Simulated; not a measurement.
# Br4PdNa2, r2SCAN: a self-consistent calculation at fixed positions

Program: an electronic-structure code (development build), plane waves with its own PAW datasets. The cell is a known structure type with other elements put in, then strained and with its atoms displaced. It was generated, and needn't be a real material.

## Input

Lengths are in Å, energies in eV and positions fractional. Keys for the starting density, mixing and convergence are left out.

```yaml
crystal:
  lattice:
    - [7.023565, -0.081697, 0.090981]
    - [-0.081697, 7.313914, 0.015324]
    - [0.052914, 0.008912, 4.025632]
  atoms:
    - { symbol: Br, position: [0.270693, 0.22953, 0.037289] }
    - { symbol: Br, position: [0.770967, 0.257048, 0.022089] }
    - { symbol: Br, position: [0.720606, 0.758093, 0.910734] }
    - { symbol: Br, position: [0.230298, 0.734487, 0.062684] }
    - { symbol: Pd, position: [0.019865, 0.997559, 0.928191] }
    - { symbol: Na, position: [0.533915, 0.018433, 0.439029] }
    - { symbol: Na, position: [0.994064, 0.498944, 0.526217] }
kpoints:
  mp_grid: { grid: [3, 3, 5], shift: [0.5, 0.5, 0.5] }
magnetization:
  spin_polarized: false
scf:
  occupations: { method: methfessel_paxton, width: 0.0273 }
  lower_state_search: "off"
hamiltonian:
  pseudopotentials: { kind: paw }
  xc: r2scan
basis:
  ecutwfc: 500
```

## Result

- Free energy: -21142.0764 eV per cell, -3020.2966 eV per atom (its zero depends on the PAW datasets)
- Energy extrapolated to zero smearing: -21142.0764 eV per cell
- Valence electrons: 64
- k-points at the start of the run: 23
- Spin: not polarised

Electrons near each atom are the smooth valence density's integral over a sphere (radii in Å: Br 1.40, Pd 1.40, Na 1.40). The spheres may overlap, only waves up to 11 Å⁻¹ are summed, and the values aren't ionic charges.

| Atom | Electrons |
|---|---|
| Br 1 | 6.10 |
| Br 2 | 6.09 |
| Br 3 | 6.05 |
| Br 4 | 6.08 |
| Pd 5 | 17.08 |
| Na 6 | 8.17 |
| Na 7 | 8.14 |

Long-wave Fourier components of the smooth valence density, as its integral over the cell times exp(-iG·r), in electrons:

| h k l | d, Å | Re | Im |
|---|---|---|---|
| 0 1 0 | 7.312 | 16.7 | -0.70 |
| 1 0 0 | 7.020 | 16.1 | -0.03 |
| 1 -1 0 | 5.123 | -0.69 | -1.42 |
| 1 1 0 | 5.007 | -0.17 | 0.05 |
| 0 0 1 | 4.025 | 14.5 | 3.54 |
| 0 2 0 | 3.656 | 11.9 | -2.17 |
| 0 1 1 | 3.533 | 9.93 | 2.20 |
| 1 0 1 | 3.532 | 8.41 | 5.45 |
| 0 1 -1 | 3.519 | 14.5 | -1.66 |
| 2 0 0 | 3.510 | 11.7 | -5.94 |
| 1 0 -1 | 3.453 | 13.1 | -11.9 |
| 1 -2 0 | 3.274 | 14.6 | -2.00 |
| 1 2 0 | 3.213 | 10.9 | 2.03 |
| 2 -1 0 | 3.193 | 7.70 | -5.76 |

This state isn't known to be the ground state.
